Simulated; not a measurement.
# Sb4S4I4, r2SCAN: a self-consistent calculation at fixed positions

Program: an electronic-structure code (development build), plane waves with its own PAW datasets. The cell is a slab in vacuum. It was generated, and needn't be a real material.

## Input

Lengths are in Å, energies in eV and positions fractional. Keys for the starting density, mixing and convergence are left out.

```yaml
crystal:
  lattice:
    - [4.138895, 0.0, 0.0]
    - [0.049283, 20.328858, 0.0]
    - [0.0, 0.0, 20.53218788]
  atoms:
    - { symbol: Sb, position: [0.303315, 0.810622, 0.5792465] }
    - { symbol: Sb, position: [0.776226, 0.590669, 0.4231401] }
    - { symbol: Sb, position: [0.187668, 0.063764, 0.5783781] }
    - { symbol: Sb, position: [0.704828, 0.825579, 0.41398413] }
    - { symbol: S, position: [0.265774, 0.87919, 0.48616334] }
    - { symbol: S, position: [0.724059, 0.45307, 0.45317302] }
    - { symbol: S, position: [0.221595, 0.181645, 0.54711008] }
    - { symbol: S, position: [0.67005, 0.730386, 0.51805616] }
    - { symbol: I, position: [0.245887, 0.584294, 0.54194582] }
    - { symbol: I, position: [0.771473, 0.27737, 0.41994832] }
    - { symbol: I, position: [0.232913, 0.361726, 0.58601587] }
    - { symbol: I, position: [0.73125, 0.054441, 0.48170485] }
kpoints:
  mp_grid: { grid: [4, 1, 1], shift: [0.5, 0.0, 0.0] }
magnetization:
  spin_polarized: false
scf:
  occupations: { method: fermi_dirac }
  lower_state_search: "off"
hamiltonian:
  pseudopotentials: { kind: paw }
  xc: r2scan
efield:
  axis: 3
  dipole_correction: true
  amplitude: 0.289
basis:
  ecutwfc: 500
```

## Result

- Free energy: -59724.4641 eV per cell, -4977.0387 eV per atom (its zero depends on the PAW datasets)
- Energy extrapolated to zero smearing: -59724.1963 eV per cell
- Valence electrons: 152
- k-points at the start of the run: 2
- Spin: not polarised

Electrons near each atom are the smooth valence density's integral over a sphere (radii in Å: Sb 1.40, S 1.32, I 1.40). The spheres may overlap, only waves up to 11 Å⁻¹ are summed, and the values aren't ionic charges.

| Atom | Electrons |
|---|---|
| Sb 1 | 12.97 |
| Sb 2 | 12.71 |
| Sb 3 | 12.92 |
| Sb 4 | 12.83 |
| S 5 | 5.28 |
| S 6 | 4.81 |
| S 7 | 5.01 |
| S 8 | 5.08 |
| I 9 | 14.96 |
| I 10 | 14.90 |
| I 11 | 14.87 |
| I 12 | 15.08 |

Long-wave Fourier components of the smooth valence density, as its integral over the cell times exp(-iG·r), in electrons:

| h k l | d, Å | Re | Im |
|---|---|---|---|
| 0 0 1 | 20.532 | -137 | 2.56 |
| 0 1 0 | 20.329 | 1.17 | 5.10 |
| 0 1 1 | 14.446 | 1.25 | -1.88 |
| 0 1 -1 | 14.446 | -4.85 | -8.51 |
| 0 0 2 | 10.266 | 96.4 | -4.69 |
| 0 2 0 | 10.164 | -4.59 | -1.32 |
| 0 1 2 | 9.164 | -0.79 | 0.15 |
| 0 1 -2 | 9.164 | 7.75 | 10.6 |
| 0 2 1 | 9.109 | 1.83 | 8.57 |
| 0 2 -1 | 9.109 | 2.18 | -0.88 |
| 0 2 2 | 7.223 | 4.15 | -17.5 |
| 0 2 -2 | 7.223 | 5.07 | -2.73 |
| 0 0 3 | 6.844 | -44.7 | 6.02 |
| 0 3 0 | 6.776 | 0.37 | -2.35 |

This state isn't known to be the ground state.
